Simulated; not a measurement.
# Sc4Si8Rh4, PBE: a self-consistent calculation at fixed positions

Program: an electronic-structure code (development build), plane waves with its own PAW datasets. The cell is strained, with displaced atoms. It was generated, and needn't be a real material.

## Input

Lengths are in Å, energies in eV and positions fractional. Keys for the starting density, mixing and convergence are left out.

```yaml
crystal:
  lattice:
    - [6.475286, 0.027233, -0.013122]
    - [0.017421, 4.136504, 0.005003]
    - [-0.019848, 0.011829, 9.69778]
  atoms:
    - { symbol: Sc, position: [0.205492, 0.249424, 0.309307] }
    - { symbol: Sc, position: [0.240468, 0.672311, 0.842848] }
    - { symbol: Sc, position: [0.716002, 0.228525, 0.161032] }
    - { symbol: Sc, position: [0.780647, 0.753628, 0.628439] }
    - { symbol: Si, position: [0.249792, 0.123617, 0.0324] }
    - { symbol: Si, position: [0.298349, 0.680771, 0.523138] }
    - { symbol: Si, position: [0.740974, 0.253953, 0.512156] }
    - { symbol: Si, position: [0.755144, 0.789209, 0.008345] }
    - { symbol: Rh, position: [0.571646, 0.147432, 0.921535] }
    - { symbol: Rh, position: [0.966064, 0.750112, 0.400128] }
    - { symbol: Rh, position: [0.100341, 0.207062, 0.590037] }
    - { symbol: Rh, position: [0.37011, 0.65329, 0.111353] }
    - { symbol: Si, position: [0.002134, 0.285258, 0.821827] }
    - { symbol: Si, position: [0.522461, 0.747746, 0.341297] }
    - { symbol: Si, position: [0.453893, 0.278924, 0.653559] }
    - { symbol: Si, position: [0.049538, 0.788041, 0.175086] }
kpoints:
  mp_grid: { grid: [3, 4, 2], shift: [0.5, 0.0, 0.5] }
magnetization:
  spin_polarized: false
scf:
  occupations: { method: fermi_dirac }
  lower_state_search: "off"
hamiltonian:
  pseudopotentials: { kind: paw }
  xc: pbe
basis:
  ecutwfc: 420
```

## Result

- Free energy: -39246.9561 eV per cell, -2452.9348 eV per atom (its zero depends on the PAW datasets)
- Energy extrapolated to zero smearing: -39246.8696 eV per cell
- Valence electrons: 144
- k-points at the start of the run: 12
- Spin: not polarised

Electrons near each atom are the smooth valence density's integral over a sphere (radii in Å: Sc 1.40, Si 1.40, Rh 1.40). The spheres may overlap, only waves up to 11 Å⁻¹ are summed, and the values aren't ionic charges.

| Atom | Electrons |
|---|---|
| Sc 1 | 9.84 |
| Sc 2 | 9.84 |
| Sc 3 | 9.78 |
| Sc 4 | 9.92 |
| Si 5 | 4.02 |
| Si 6 | 3.76 |
| Si 7 | 3.72 |
| Si 8 | 3.92 |
| Rh 9 | 16.60 |
| Rh 10 | 16.58 |
| Rh 11 | 16.64 |
| Rh 12 | 16.80 |
| Si 13 | 3.49 |
| Si 14 | 3.39 |
| Si 15 | 3.63 |
| Si 16 | 4.09 |

Long-wave Fourier components of the smooth valence density, as its integral over the cell times exp(-iG·r), in electrons:

| h k l | d, Å | Re | Im |
|---|---|---|---|
| 0 0 1 | 9.698 | -0.68 | -6.04 |
| 1 0 0 | 6.475 | 5.12 | -11.6 |
| 1 0 -1 | 5.395 | -34.3 | -0.53 |
| 1 0 1 | 5.375 | -40.2 | -2.03 |
| 0 0 2 | 4.849 | 11.4 | -6.50 |
| 0 1 0 | 4.136 | 2.19 | 0.29 |
| 1 0 -2 | 3.889 | -3.33 | 1.16 |
| 1 0 2 | 3.874 | -0.98 | 8.38 |
| 0 1 1 | 3.808 | 6.54 | 1.93 |
| 0 1 -1 | 3.801 | -7.37 | -7.85 |
| 1 1 0 | 3.499 | 2.37 | 15.8 |
| 1 -1 0 | 3.473 | -0.53 | 5.47 |
| 1 1 -1 | 3.292 | 19.1 | 19.6 |
| 1 1 1 | 3.291 | 23.1 | 1.79 |

This state isn't known to be the ground state.
